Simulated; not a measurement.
# Ca2I2F10, a composed functional: a self-consistent calculation at fixed positions

Program: an electronic-structure code (development build), plane waves with its own PAW datasets. The cell is a known structure type with other elements put in, at an estimated volume, with no exact symmetry. It was generated, and needn't be a real material.

## Input

Lengths are in Å, energies in eV and positions fractional. Keys for the starting density, mixing and convergence are left out.

```yaml
crystal:
  lattice:
    - [4.80236389, 3.47249683, 0.04076839]
    - [4.77552782, -3.43548647, 0.00557734]
    - [3.38420161, -0.02387982, -7.18419121]
  atoms:
    - { symbol: Ca, position: [0.539773, 0.468497, 0.742831] }
    - { symbol: Ca, position: [0.458585, 0.538469, 0.246813] }
    - { symbol: I, position: [0.98879, 0.012635, 0.002093] }
    - { symbol: I, position: [0.995614, 0.005009, 0.495106] }
    - { symbol: F, position: [0.94272, 0.058352, 0.754804] }
    - { symbol: F, position: [0.056655, 0.943393, 0.254985] }
    - { symbol: F, position: [0.737412, 0.285143, 0.031601] }
    - { symbol: F, position: [0.713897, 0.261598, 0.466444] }
    - { symbol: F, position: [0.267074, 0.698608, 0.979711] }
    - { symbol: F, position: [0.286971, 0.737641, 0.522385] }
    - { symbol: F, position: [0.758964, 0.792017, 0.118753] }
    - { symbol: F, position: [0.2094, 0.249614, 0.386259] }
    - { symbol: F, position: [0.237133, 0.199032, 0.891508] }
    - { symbol: F, position: [0.807882, 0.759569, 0.610513] }
kpoints:
  mp_grid: { grid: [4, 4, 3], shift: [0.5, 0.5, 0.5] }
magnetization:
  spin_polarized: false
scf:
  occupations: { method: fermi_dirac }
  lower_state_search: "off"
hamiltonian:
  pseudopotentials: { kind: paw }
  xc:
    exchange: { pbe: { weight: 1.0, kappa: 0.882, mu: 0.27 } }
    correlation: pbesol
basis:
  ecutwfc: 420
```

## Result

- Free energy: -26948.0927 eV per cell, -1924.8638 eV per atom (its zero depends on the PAW datasets)
- Energy extrapolated to zero smearing: -26947.9447 eV per cell
- Valence electrons: 124
- k-points at the start of the run: 24
- Spin: not polarised

Electrons near each atom are the smooth valence density's integral over a sphere (radii in Å: Ca 1.40, I 1.40, F 0.96). The spheres may overlap, only waves up to 11 Å⁻¹ are summed, and the values aren't ionic charges.

| Atom | Electrons |
|---|---|
| Ca 1 | 8.32 |
| Ca 2 | 8.35 |
| I 3 | 16.06 |
| I 4 | 16.05 |
| F 5 | 6.82 |
| F 6 | 6.85 |
| F 7 | 6.84 |
| F 8 | 6.81 |
| F 9 | 6.74 |
| F 10 | 6.78 |
| F 11 | 6.77 |
| F 12 | 6.76 |
| F 13 | 6.78 |
| F 14 | 6.79 |

Long-wave Fourier components of the smooth valence density, as its integral over the cell times exp(-iG·r), in electrons:

| h k l | d, Å | Re | Im |
|---|---|---|---|
| 0 0 1 | 7.200 | -0.25 | -2.06 |
| 1 0 0 | 5.436 | 25.4 | 1.00 |
| 0 1 0 | 5.376 | 24.2 | -1.29 |
| 0 1 1 | 5.001 | 3.40 | -1.24 |
| 1 0 1 | 4.997 | -3.96 | 0.40 |
| 1 1 1 | 4.696 | 0.66 | -1.46 |
| 1 1 0 | 4.342 | 53.0 | 0.52 |
| 1 0 -1 | 3.886 | 2.68 | 0.33 |
| 0 1 -1 | 3.841 | -2.71 | -0.72 |
| 1 1 2 | 3.622 | 23.6 | 0.56 |
| 0 0 2 | 3.600 | 24.0 | 0.21 |
| 1 -1 0 | 3.454 | 42.5 | 3.01 |
| 0 1 2 | 3.451 | 42.7 | 0.31 |
| 1 0 2 | 3.433 | 42.3 | 1.16 |

This state isn't known to be the ground state.
